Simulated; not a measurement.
# Fe3Si, a composed functional: a self-consistent calculation at fixed positions

Program: an electronic-structure code (development build), plane waves with its own PAW datasets. The cell matches entry 9014751 of the Crystallography Open Database, at 1.010 times its volume per atom.

## Input

Lengths are in Å, energies in eV and positions fractional. Keys for the starting density, mixing and convergence are left out.

```yaml
crystal:
  lattice:
    - [0.0, 2.83127858, 2.83127858]
    - [2.83127858, 0.0, 2.83127858]
    - [2.83127858, 2.83127858, 0.0]
  atoms:
    - { symbol: Fe, position: [0.5, 0.5, 0.5] }
    - { symbol: Fe, position: [0.25, 0.25, 0.25] }
    - { symbol: Fe, position: [0.75, 0.75, 0.75] }
    - { symbol: Si, position: [0.0, 0.0, 0.0] }
kpoints:
  mp_grid: { grid: [6, 6, 6], shift: [0.0, 0.0, 0.0] }
magnetization:
  spin_polarized: false
scf:
  occupations: { method: fermi_dirac, width: 0.0751 }
  lower_state_search: "off"
hamiltonian:
  pseudopotentials: { kind: paw }
  xc: { exchange: { rpw86: 0.27, b88: 0.73 }, correlation: pbe }
basis:
  ecutwfc: 420
```

## Result

- Free energy: -14118.9332 eV per cell, -3529.7333 eV per atom (its zero depends on the PAW datasets)
- Energy extrapolated to zero smearing: -14118.8236 eV per cell
- Valence electrons: 52
- k-points at the start of the run: 16
- Spin: not polarised

Electrons near each atom are the smooth valence density's integral over a sphere (radii in Å: Fe 1.40, Si 1.40). The spheres may overlap, only waves up to 11 Å⁻¹ are summed, and the values aren't ionic charges.

| Atom | Electrons |
|---|---|
| Fe 1 | 16.08 |
| Fe 2 | 16.14 |
| Fe 3 | 16.14 |
| Si 4 | 3.82 |

Long-wave Fourier components of the smooth valence density, as its integral over the cell times exp(-iG·r), in electrons:

| h k l | d, Å | Re | Im |
|---|---|---|---|
| 0 0 1 | 3.269 | -10.7 | 0.00 |
| 0 1 0 | 3.269 | -10.7 | 0.00 |
| 1 0 0 | 3.269 | -10.7 | 0.00 |
| 1 1 1 | 3.269 | -10.7 | 0.00 |
| 0 1 1 | 2.831 | -10.2 | 0.00 |
| 1 0 1 | 2.831 | -10.2 | 0.00 |
| 1 1 0 | 2.831 | -10.2 | 0.00 |
| 0 1 -1 | 2.002 | 25.1 | 0.00 |
| 1 0 -1 | 2.002 | 25.1 | 0.00 |
| 1 1 2 | 2.002 | 25.1 | 0.00 |
| 1 -1 0 | 2.002 | 25.1 | 0.00 |
| 1 2 1 | 2.002 | 25.1 | 0.00 |
| 2 1 1 | 2.002 | 25.1 | 0.00 |
| 0 1 2 | 1.707 | -7.21 | 0.00 |

This state isn't known to be the ground state.
